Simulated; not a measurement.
# Cs2FeF5ClNa, a composed functional: a self-consistent calculation at fixed positions

Program: an electronic-structure code (development build), plane waves with its own PAW datasets. The cell is a crystal's, with a point defect. It was generated, and needn't be a real material.

## Input

Lengths are in Å, energies in eV and positions fractional. Keys for the starting density, mixing and convergence are left out.

```yaml
crystal:
  lattice:
    - [-0.013189, 4.538941, 4.685121]
    - [4.497256, 0.16101, 4.510921]
    - [4.68745, 4.554936, -0.029184]
  atoms:
    - { symbol: Cs, position: [0.251784, 0.25325, 0.244684] }
    - { symbol: Cs, position: [0.755113, 0.743572, 0.748414] }
    - { symbol: Fe, position: [0.994917, 0.999546, 0.999371] }
    - { symbol: F, position: [0.78193, 0.226466, 0.216904] }
    - { symbol: F, position: [0.221824, 0.775216, 0.229982] }
    - { symbol: F, position: [0.219726, 0.786743, 0.771113] }
    - { symbol: Cl, position: [0.769862, 0.231981, 0.774545] }
    - { symbol: F, position: [0.226686, 0.222659, 0.774809] }
    - { symbol: F, position: [0.781041, 0.782732, 0.215223] }
    - { symbol: Na, position: [0.498481, 0.508032, 0.492043] }
kpoints:
  mp_grid: { grid: [4, 4, 4], shift: [0.0, 0.0, 0.0] }
magnetization:
  spin_polarized: false
scf:
  occupations: { method: fermi_dirac }
  lower_state_search: "off"
hamiltonian:
  pseudopotentials: { kind: paw }
  xc: { exchange: r2scan, correlation: pbesol }
total_charge: -1
basis:
  ecutwfc: 500
```

## Result

- Free energy: -22520.0809 eV per cell, -2252.0081 eV per atom (its zero depends on the PAW datasets)
- Energy extrapolated to zero smearing: -22520.0809 eV per cell
- Valence electrons: 86
- k-points at the start of the run: 36
- Spin: not polarised

Electrons near each atom are the smooth valence density's integral over a sphere (radii in Å: Cs 1.40, Fe 1.40, F 0.96, Cl 1.28, Na 1.40). The spheres may overlap, only waves up to 11 Å⁻¹ are summed, and the values aren't ionic charges.

| Atom | Electrons |
|---|---|
| Cs 1 | 6.73 |
| Cs 2 | 6.74 |
| Fe 3 | 16.14 |
| F 4 | 6.74 |
| F 5 | 6.75 |
| F 6 | 6.74 |
| Cl 7 | 6.58 |
| F 8 | 6.73 |
| F 9 | 6.75 |
| Na 10 | 8.27 |

Long-wave Fourier components of the smooth valence density, as its integral over the cell times exp(-iG·r), in electrons:

| h k l | d, Å | Re | Im |
|---|---|---|---|
| 0 0 1 | 5.349 | 12.8 | -1.03 |
| 1 0 0 | 5.323 | 13.0 | -0.53 |
| 1 1 1 | 5.310 | 12.6 | -0.49 |
| 0 1 0 | 5.061 | 12.4 | 1.17 |
| 1 1 0 | 4.607 | 22.9 | 0.24 |
| 0 1 1 | 4.593 | 22.9 | -0.45 |
| 1 0 1 | 4.462 | 24.8 | 0.94 |
| 1 0 -1 | 3.329 | 14.1 | 1.25 |
| 1 1 2 | 3.267 | 16.9 | 0.80 |
| 2 1 1 | 3.260 | 17.0 | 0.43 |
| 1 2 1 | 3.182 | 13.3 | 0.89 |
| 0 1 -1 | 3.153 | 16.5 | -0.60 |
| 1 -1 0 | 3.138 | 16.6 | -0.88 |
| 0 1 2 | 2.821 | 2.24 | -2.44 |

This state isn't known to be the ground state.
